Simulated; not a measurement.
# K2LuF6, a composed functional: a self-consistent calculation at fixed positions

Program: an electronic-structure code (development build), plane waves with its own PAW datasets. The cell is a known structure type with other elements put in, then strained and with its atoms displaced. It was generated, and needn't be a real material.

## Input

Lengths are in Å, energies in eV and positions fractional. Keys for the starting density, mixing and convergence are left out.

```yaml
crystal:
  lattice:
    - [3.277735, 5.602299, -0.054696]
    - [-3.362483, 5.651228, -0.099605]
    - [0.025693, -0.050968, 3.758649]
  atoms:
    - { symbol: K, position: [0.337384, 0.309693, 0.516083] }
    - { symbol: K, position: [0.677731, 0.660951, 0.5271] }
    - { symbol: Lu, position: [0.989862, 0.984012, 0.997106] }
    - { symbol: F, position: [0.243154, 0.742452, 0.554465] }
    - { symbol: F, position: [0.800308, 0.983425, 0.482736] }
    - { symbol: F, position: [0.988081, 0.245807, 0.524373] }
    - { symbol: F, position: [0.669165, 0.332437, 0.005302] }
    - { symbol: F, position: [0.326166, 0.996189, 0.982782] }
    - { symbol: F, position: [0.987638, 0.663071, 0.00348] }
kpoints:
  mp_grid: { grid: [3, 3, 5], shift: [0.0, 0.5, 0.0] }
magnetization:
  spin_polarized: false
scf:
  occupations: { method: fermi_dirac }
  lower_state_search: "off"
hamiltonian:
  pseudopotentials: { kind: paw }
  xc:
    exchange: { pbe: { weight: 1.0, kappa: 1.227, mu: 0.1106 } }
    correlation: pbe
basis:
  ecutwfc: 420
```

## Result

- Free energy: -22399.1024 eV per cell, -2488.7892 eV per atom (its zero depends on the PAW datasets)
- Energy extrapolated to zero smearing: -22398.9573 eV per cell
- Valence electrons: 85
- k-points at the start of the run: 23
- Spin: not polarised

Electrons near each atom are the smooth valence density's integral over a sphere (radii in Å: K 1.40, Lu 1.40, F 0.96). The spheres may overlap, only waves up to 11 Å⁻¹ are summed, and the values aren't ionic charges.

| Atom | Electrons |
|---|---|
| K 1 | 7.85 |
| K 2 | 7.87 |
| Lu 3 | 22.90 |
| F 4 | 6.63 |
| F 5 | 6.71 |
| F 6 | 6.61 |
| F 7 | 6.63 |
| F 8 | 6.63 |
| F 9 | 6.67 |

Long-wave Fourier components of the smooth valence density, as its integral over the cell times exp(-iG·r), in electrons:

| h k l | d, Å | Re | Im |
|---|---|---|---|
| 0 1 0 | 5.755 | 21.5 | 2.34 |
| 1 0 0 | 5.681 | 24.0 | 2.33 |
| 1 1 0 | 5.625 | 21.7 | 3.00 |
| 0 0 1 | 3.757 | 7.57 | 4.62 |
| 1 -1 0 | 3.320 | 16.9 | -6.34 |
| 1 2 0 | 3.286 | 14.7 | 1.34 |
| 2 1 0 | 3.245 | 15.2 | 9.65 |
| 0 1 -1 | 3.183 | 18.1 | 2.27 |
| 1 1 -1 | 3.164 | 14.0 | 1.17 |
| 1 0 -1 | 3.137 | 12.6 | 0.76 |
| 1 0 1 | 3.131 | 18.1 | 0.94 |
| 0 1 1 | 3.110 | 15.2 | 1.71 |
| 1 1 1 | 3.086 | 18.2 | 3.11 |
| 0 2 0 | 2.877 | 5.43 | 2.69 |

This state isn't known to be the ground state.
